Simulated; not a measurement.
# Cu2Se4SnFe, PBEsol: a self-consistent calculation at fixed positions

Program: an electronic-structure code (development build), plane waves with its own PAW datasets. The cell is a known structure type with other elements put in, at an estimated volume. It was generated, and needn't be a real material.

## Input

Lengths are in Å, energies in eV and positions fractional. Keys for the starting density, mixing and convergence are left out.

```yaml
crystal:
  lattice:
    - [5.601517, 0.0, 0.0]
    - [0.0, 5.601517, 0.0]
    - [0.0, 0.0, 5.601517]
  atoms:
    - { symbol: Cu, position: [0.0, 0.5, 0.5003] }
    - { symbol: Cu, position: [0.5, 0.0, 0.4997] }
    - { symbol: Se, position: [0.2552, 0.2551, 0.2554] }
    - { symbol: Se, position: [0.2551, 0.7448, 0.7446] }
    - { symbol: Se, position: [0.7448, 0.7449, 0.2554] }
    - { symbol: Se, position: [0.7449, 0.2552, 0.7446] }
    - { symbol: Sn, position: [0.0, 0.0, 0.0] }
    - { symbol: Fe, position: [0.5, 0.5, 0.0] }
kpoints:
  mp_grid: { grid: [3, 3, 3], shift: [0.5, 0.5, 0.5] }
magnetization:
  spin_polarized: false
scf:
  occupations: { method: fermi_dirac }
  lower_state_search: "off"
hamiltonian:
  pseudopotentials: { kind: paw }
  xc: pbesol
basis:
  ecutwfc: 420
```

## Result

- Free energy: -45273.3002 eV per cell, -5659.1625 eV per atom (its zero depends on the PAW datasets)
- Energy extrapolated to zero smearing: -45273.1728 eV per cell
- Valence electrons: 132
- k-points at the start of the run: 6
- Spin: not polarised

Electrons near each atom are the smooth valence density's integral over a sphere (radii in Å: Cu 1.40, Se 1.40, Sn 1.40, Fe 1.40). The spheres may overlap, only waves up to 11 Å⁻¹ are summed, and the values aren't ionic charges.

| Atom | Electrons |
|---|---|
| Cu 1 | 18.61 |
| Cu 2 | 18.61 |
| Se 3 | 15.17 |
| Se 4 | 15.17 |
| Se 5 | 15.17 |
| Se 6 | 15.17 |
| Sn 7 | 12.49 |
| Fe 8 | 15.59 |

Long-wave Fourier components of the smooth valence density, as its integral over the cell times exp(-iG·r), in electrons:

| h k l | d, Å | Re | Im |
|---|---|---|---|
| 0 0 1 | 5.601 | -10.8 | 0.00 |
| 0 1 0 | 5.601 | -4.62 | 0.00 |
| 1 0 0 | 5.601 | -4.62 | 0.00 |
| 0 1 1 | 3.961 | -3.14 | -0.08 |
| 0 1 -1 | 3.961 | -3.14 | 0.08 |
| 1 0 1 | 3.961 | -3.14 | 0.08 |
| 1 0 -1 | 3.961 | -3.14 | -0.08 |
| 1 1 0 | 3.961 | -9.40 | 0.00 |
| 1 -1 0 | 3.961 | -9.40 | 0.00 |
| 1 1 1 | 3.234 | 50.5 | 45.4 |
| 1 1 -1 | 3.234 | 50.5 | -45.4 |
| 1 -1 1 | 3.234 | 50.5 | -45.4 |
| 1 -1 -1 | 3.234 | 50.5 | 45.4 |
| 0 0 2 | 2.801 | 5.38 | 0.00 |

This state isn't known to be the ground state.
